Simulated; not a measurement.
# Ag2Se4Al2, a composed functional: a self-consistent calculation at fixed positions

Program: an electronic-structure code (development build), plane waves with its own PAW datasets. The cell is disordered. It was generated, and needn't be a real material.

## Input

Lengths are in Å, energies in eV and positions fractional. Keys for the starting density, mixing and convergence are left out.

```yaml
crystal:
  lattice:
    - [6.020024, -0.673894, 0.207269]
    - [-0.631863, 6.073362, -0.274755]
    - [0.004675, 0.02474, 5.965165]
  atoms:
    - { symbol: Ag, position: [0.66401, 0.078349, 0.129573] }
    - { symbol: Ag, position: [0.249097, 0.360346, 0.943648] }
    - { symbol: Se, position: [0.445402, 0.878046, 0.678766] }
    - { symbol: Se, position: [0.838316, 0.251473, 0.619305] }
    - { symbol: Se, position: [0.289989, 0.225105, 0.436631] }
    - { symbol: Se, position: [0.755456, 0.641476, 0.889398] }
    - { symbol: Al, position: [0.172547, 0.749384, 0.274839] }
    - { symbol: Al, position: [0.683298, 0.602195, 0.379654] }
kpoints:
  mp_grid: { grid: [3, 3, 3], shift: [0.0, 0.5, 0.0] }
magnetization:
  spin_polarized: false
scf:
  occupations: { method: fermi_dirac }
  lower_state_search: "off"
hamiltonian:
  pseudopotentials: { kind: paw }
  xc: { exchange: pbe, correlation: vwn5 }
basis:
  ecutwfc: 420
```

## Result

- Free energy: -38419.4346 eV per cell, -4802.4293 eV per atom (its zero depends on the PAW datasets)
- Energy extrapolated to zero smearing: -38419.3430 eV per cell
- Valence electrons: 108
- k-points at the start of the run: 14
- Spin: not polarised

Electrons near each atom are the smooth valence density's integral over a sphere (radii in Å: Ag 1.40, Se 1.40, Al 1.40). The spheres may overlap, only waves up to 11 Å⁻¹ are summed, and the values aren't ionic charges.

| Atom | Electrons |
|---|---|
| Ag 1 | 17.83 |
| Ag 2 | 17.82 |
| Se 3 | 14.76 |
| Se 4 | 14.74 |
| Se 5 | 14.79 |
| Se 6 | 14.76 |
| Al 7 | 1.63 |
| Al 8 | 1.65 |

Long-wave Fourier components of the smooth valence density, as the integral over the cell of the density times exp(-iG·r), in electrons:

| h k l | d, Å | Re | Im |
|---|---|---|---|
| 0 1 0 | 5.966 | 5.93 | -25.3 |
| 0 0 1 | 5.958 | 6.96 | 16.7 |
| 1 0 0 | 5.918 | -17.4 | 5.45 |
| 1 -1 0 | 4.738 | -2.75 | 15.3 |
| 0 1 -1 | 4.290 | -1.16 | 18.7 |
| 1 0 1 | 4.255 | -3.69 | 10.1 |
| 0 1 1 | 4.145 | -21.4 | -1.67 |
| 1 0 -1 | 4.144 | 0.72 | 8.57 |
| 1 1 0 | 3.814 | -28.6 | -0.61 |
| 1 -1 1 | 3.799 | 6.52 | 3.11 |
| 1 -1 -1 | 3.624 | 14.6 | 8.10 |
| 1 1 -1 | 3.220 | -36.1 | 22.8 |
| 1 1 1 | 3.205 | 13.3 | 17.1 |
| 0 2 0 | 2.983 | -18.6 | -1.46 |

This state isn't known to be the ground state.
